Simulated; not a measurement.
# Pd2SmAl3, PBE: a self-consistent calculation at fixed positions

Program: an electronic-structure code (development build), plane waves with its own PAW datasets. The cell matches entry 1522065 of the Crystallography Open Database, at 1.031 times its volume per atom.

## Input

Lengths are in Å, energies in eV and positions fractional. Keys for the starting density, mixing and convergence are left out.

```yaml
crystal:
  lattice:
    - [5.46880392, 0.0, 0.0]
    - [-2.73440196, 4.73612099, 0.0]
    - [0.0, 0.0, 4.24292744]
  atoms:
    - { symbol: Pd, position: [0.3333, 0.6667, 0.0], spin: 1.0 }
    - { symbol: Pd, position: [0.6666, 0.3333, 0.0], spin: 1.0 }
    - { symbol: Sm, position: [0.0, 0.0, 0.0], spin: 5.0 }
    - { symbol: Al, position: [0.5, 0.0, 0.5] }
    - { symbol: Al, position: [0.5, 0.5, 0.5] }
    - { symbol: Al, position: [0.0, 0.5, 0.5] }
kpoints:
  mp_grid: { grid: [4, 4, 4], shift: [0.0, 0.0, 0.5] }
magnetization:
  spin_polarized: true
scf:
  occupations: { method: fermi_dirac }
hamiltonian:
  pseudopotentials: { kind: paw }
  xc: pbe
basis:
  ecutwfc: 420
```

## Result

- Free energy: -23807.4874 eV per cell, -3967.9146 eV per atom (its zero depends on the PAW datasets)
- Energy extrapolated to zero smearing: -23807.3390 eV per cell
- Valence electrons: 61
- k-points at the start of the run: 32 (the crystal's symmetry wasn't imposed)
- Spin: collinear
- Total spin moment of the cell: about 5.9 μB

Electrons near each atom are the smooth valence density's integral over a sphere (radii in Å: Pd 1.40, Sm 1.40, Al 1.40). The spheres may overlap, only waves up to 11 Å⁻¹ are summed, and the values aren't ionic charges. The spin moments are the program's own, from other spheres that don't overlap.

| Atom | Electrons | Spin moment, μB |
|---|---|---|
| Pd 1 | 17.43 | 0.00 |
| Pd 2 | 17.43 | 0.00 |
| Sm 3 | 13.71 | 5.55 |
| Al 4 | 2.25 | 0.00 |
| Al 5 | 2.24 | 0.00 |
| Al 6 | 2.24 | 0.00 |

Long-wave Fourier components of the smooth valence density, as its integral over the cell times exp(-iG·r), in electrons:

| h k l | d, Å | Re | Im |
|---|---|---|---|
| 1 0 0 | 4.736 | -4.48 | 0.00 |
| 1 -1 0 | 4.736 | -4.48 | 0.00 |
| 0 1 0 | 4.736 | -4.47 | 0.00 |
| 0 0 1 | 4.243 | 36.1 | 0.00 |
| 1 0 1 | 3.160 | -2.36 | 0.00 |
| 1 0 -1 | 3.160 | -2.36 | 0.00 |
| 1 -1 1 | 3.160 | -2.36 | 0.00 |
| 1 -1 -1 | 3.160 | -2.36 | 0.00 |
| 0 1 1 | 3.160 | -2.36 | 0.00 |
| 0 1 -1 | 3.160 | -2.36 | 0.00 |
| 2 -1 0 | 2.734 | 29.1 | 0.01 |
| 1 1 0 | 2.734 | 29.1 | 0.01 |
| 1 -2 0 | 2.734 | 29.1 | 0.01 |
| 2 0 0 | 2.368 | -2.45 | -0.01 |

This state isn't known to be the ground state. An open f shell has many self-consistent states, and a run often ends in a higher one.
